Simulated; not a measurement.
# PtTl2C6, a composed functional: a self-consistent calculation at fixed positions

Program: an electronic-structure code (development build), plane waves with its own PAW datasets. The cell is a known structure type with other elements put in, then strained and with its atoms displaced. It was generated, and needn't be a real material.

## Input

Lengths are in Å, energies in eV and positions fractional. Keys for the starting density, mixing and convergence are left out.

```yaml
crystal:
  lattice:
    - [0.207359, 3.892184, 3.845972]
    - [4.074084, 0.099398, 3.953933]
    - [4.067873, 3.993934, 0.105609]
  atoms:
    - { symbol: Pt, position: [0.980035, 0.001476, 0.017328] }
    - { symbol: Tl, position: [0.240948, 0.250522, 0.262074] }
    - { symbol: Tl, position: [0.759147, 0.755737, 0.734313] }
    - { symbol: C, position: [0.755097, 0.226266, 0.238918] }
    - { symbol: C, position: [0.246567, 0.752963, 0.234888] }
    - { symbol: C, position: [0.231382, 0.752078, 0.774708] }
    - { symbol: C, position: [0.749528, 0.236842, 0.771997] }
    - { symbol: C, position: [0.244788, 0.255307, 0.74233] }
    - { symbol: C, position: [0.76567, 0.760736, 0.231044] }
kpoints:
  mp_grid: { grid: [4, 4, 4], shift: [0.5, 0.5, 0.5] }
magnetization:
  spin_polarized: false
scf:
  occupations: { method: fermi_dirac, width: 0.0127 }
  lower_state_search: "off"
hamiltonian:
  pseudopotentials: { kind: paw }
  xc:
    exchange: { pbe: { weight: 1.0, kappa: 0.463, mu: 0.1999 } }
    correlation: lyp
basis:
  ecutwfc: 420
```

## Result

- Free energy: -36682.1615 eV per cell, -4075.7957 eV per atom (its zero depends on the PAW datasets)
- Energy extrapolated to zero smearing: -36682.1602 eV per cell
- Valence electrons: 68
- k-points at the start of the run: 32
- Spin: not polarised

Electrons near each atom are the smooth valence density's integral over a sphere (radii in Å: Pt 1.40, Tl 1.40, C 1.06). The spheres may overlap, only waves up to 11 Å⁻¹ are summed, and the values aren't ionic charges.

| Atom | Electrons |
|---|---|
| Pt 1 | 19.02 |
| Tl 2 | 11.26 |
| Tl 3 | 11.26 |
| C 4 | 3.74 |
| C 5 | 3.52 |
| C 6 | 3.44 |
| C 7 | 3.56 |
| C 8 | 3.37 |
| C 9 | 3.75 |

Long-wave Fourier components of the smooth valence density, as its integral over the cell times exp(-iG·r), in electrons:

| h k l | d, Å | Re | Im |
|---|---|---|---|
| 1 1 1 | 4.661 | 15.8 | 0.17 |
| 0 1 0 | 4.509 | 15.0 | -0.10 |
| 0 0 1 | 4.497 | 13.7 | -1.59 |
| 1 0 0 | 4.346 | 15.4 | 1.76 |
| 0 1 1 | 3.959 | 1.43 | -1.26 |
| 1 0 1 | 3.890 | 1.47 | 0.36 |
| 1 1 0 | 3.843 | 1.41 | 3.12 |
| 1 1 2 | 2.848 | 19.0 | -0.76 |
| 1 2 1 | 2.836 | 19.1 | -0.52 |
| 0 1 -1 | 2.737 | 18.2 | 1.35 |
| 2 1 1 | 2.730 | 18.1 | 1.61 |
| 1 -1 0 | 2.706 | 17.9 | 1.78 |
| 1 0 -1 | 2.685 | 17.5 | 2.34 |
| 1 2 2 | 2.449 | 7.19 | -0.96 |

This state isn't known to be the ground state.
